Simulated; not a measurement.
# V4Co3Si4, a composed functional: a self-consistent calculation at fixed positions

Program: an electronic-structure code (development build), plane waves with its own PAW datasets. The cell is a crystal's, with a point defect. It was generated, and needn't be a real material.

## Input

Lengths are in Å, energies in eV and positions fractional. Keys for the starting density, mixing and convergence are left out.

```yaml
crystal:
  lattice:
    - [6.066677, -0.038749, 0.058659]
    - [-0.023407, 3.674584, -0.007175]
    - [0.06755, -0.013679, 6.834975]
  atoms:
    - { symbol: V, position: [0.049505, 0.276435, 0.830345] }
    - { symbol: V, position: [0.441511, 0.748034, 0.346207] }
    - { symbol: V, position: [0.52741, 0.2663, 0.660442] }
    - { symbol: V, position: [0.97187, 0.752439, 0.186321] }
    - { symbol: Co, position: [0.157909, 0.29869, 0.420549] }
    - { symbol: Co, position: [0.341569, 0.715752, 0.949741] }
    - { symbol: Co, position: [0.88372, 0.719823, 0.552665] }
    - { symbol: Si, position: [0.288007, 0.212441, 0.122156] }
    - { symbol: Si, position: [0.272631, 0.744167, 0.610578] }
    - { symbol: Si, position: [0.780317, 0.245993, 0.390471] }
    - { symbol: Si, position: [0.76794, 0.750406, 0.866379] }
kpoints:
  mp_grid: { grid: [3, 5, 3], shift: [0.0, 0.0, 0.5] }
magnetization:
  spin_polarized: false
scf:
  occupations: { method: fermi_dirac, width: 0.0137 }
  lower_state_search: "off"
hamiltonian:
  pseudopotentials: { kind: paw }
  xc: { exchange: { rpw86: 0.67, b88: 0.33 }, correlation: lda }
basis:
  ecutwfc: 420
```

## Result

- Free energy: -29974.8755 eV per cell, -2724.9887 eV per atom (its zero depends on the PAW datasets)
- Energy extrapolated to zero smearing: -29974.8712 eV per cell
- Valence electrons: 119
- k-points at the start of the run: 23
- Spin: not polarised

Electrons near each atom are the smooth valence density's integral over a sphere (radii in Å: V 1.40, Co 1.39, Si 1.40). The spheres may overlap, only waves up to 11 Å⁻¹ are summed, and the values aren't ionic charges.

| Atom | Electrons |
|---|---|
| V 1 | 12.22 |
| V 2 | 12.54 |
| V 3 | 12.29 |
| V 4 | 12.22 |
| Co 5 | 17.41 |
| Co 6 | 17.14 |
| Co 7 | 17.30 |
| Si 8 | 4.06 |
| Si 9 | 4.40 |
| Si 10 | 3.97 |
| Si 11 | 3.60 |

Long-wave Fourier components of the smooth valence density, as its integral over the cell times exp(-iG·r), in electrons:

| h k l | d, Å | Re | Im |
|---|---|---|---|
| 0 0 1 | 6.834 | -17.1 | 2.39 |
| 1 0 0 | 6.065 | 11.7 | -19.5 |
| 1 0 1 | 4.581 | -11.3 | -14.2 |
| 1 0 -1 | 4.493 | 0.29 | -5.78 |
| 0 1 0 | 3.674 | -11.9 | 14.2 |
| 0 0 2 | 3.417 | 11.1 | 12.4 |
| 0 1 -1 | 3.241 | -9.18 | 12.0 |
| 0 1 1 | 3.231 | 15.8 | 7.60 |
| 1 -1 0 | 3.160 | 4.87 | 7.50 |
| 1 1 0 | 3.125 | -10.4 | 0.73 |
| 2 0 0 | 3.033 | 15.5 | 15.2 |
| 1 0 2 | 3.002 | 25.2 | -9.24 |
| 1 0 -2 | 2.953 | -21.4 | -4.70 |
| 1 -1 1 | 2.883 | -11.4 | 7.24 |

This state isn't known to be the ground state.
